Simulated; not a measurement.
# CH4, PBE: a self-consistent calculation at fixed positions

Program: an electronic-structure code (development build), plane waves with its own PAW datasets. The system is an isolated atom, molecule or cluster in a periodic box.

## Input

Lengths are in Å, energies in eV and positions fractional. Keys for the starting density, mixing and convergence are left out.

```yaml
crystal:
  lattice:
    - [10.507139, 0.0, 0.0]
    - [0.0, 10.586309, 0.0]
    - [0.0, 0.0, 10.445752]
  atoms:
    - { symbol: C, position: [0.493991934, 0.505977191, 0.529681046] }
    - { symbol: H, position: [0.504905028, 0.508635736, 0.425434359] }
    - { symbol: H, position: [0.459306006, 0.419785769, 0.55889075] }
    - { symbol: H, position: [0.422948804, 0.580214231, 0.556957412] }
    - { symbol: H, position: [0.577051196, 0.529065837, 0.574565641] }
kpoints:
  mp_grid: { grid: [1, 1, 1], shift: [0.0, 0.0, 0.0] }
magnetization:
  spin_polarized: false
scf:
  occupations: { method: gaussian, width: 0.0539 }
  lower_state_search: "off"
hamiltonian:
  pseudopotentials: { kind: paw }
  xc: pbe
basis:
  ecutwfc: 420
```

## Result

- Free energy: -315.5075 eV per cell, -63.1015 eV per atom (its zero depends on the PAW datasets)
- Energy extrapolated to zero smearing: -315.5075 eV per cell
- Valence electrons: 8
- k-points at the start of the run: 1
- Spin: not polarised

Electrons near each atom are the smooth valence density's integral over a sphere (radii in Å: C 1.06, H 0.66). The spheres may overlap, only waves up to 11 Å⁻¹ are summed, and the values aren't ionic charges.

| Atom | Electrons |
|---|---|
| C 1 | 4.71 |
| H 2 | 0.86 |
| H 3 | 0.95 |
| H 4 | 0.84 |
| H 5 | 0.96 |

Long-wave Fourier components of the smooth valence density, as its integral over the cell times exp(-iG·r), in electrons:

| h k l | d, Å | Re | Im |
|---|---|---|---|
| 0 1 0 | 10.586 | -7.44 | 0.37 |
| 1 0 0 | 10.507 | -7.44 | -0.36 |
| 0 0 1 | 10.446 | -7.30 | 1.39 |
| 1 1 0 | 7.457 | 6.96 | -0.03 |
| 1 -1 0 | 7.457 | 6.90 | 0.58 |
| 0 1 1 | 7.436 | 6.72 | -1.59 |
| 0 1 -1 | 7.436 | 6.86 | 0.93 |
| 1 0 1 | 7.408 | 6.88 | -0.91 |
| 1 0 -1 | 7.408 | 6.72 | 1.59 |
| 1 1 1 | 6.069 | -6.37 | 1.13 |
| 1 1 -1 | 6.069 | -6.36 | -1.13 |
| 1 -1 1 | 6.069 | -6.42 | 0.58 |
| 1 -1 -1 | 6.069 | -6.20 | -1.68 |
| 0 2 0 | 5.293 | 6.01 | -0.65 |

This state isn't known to be the ground state.
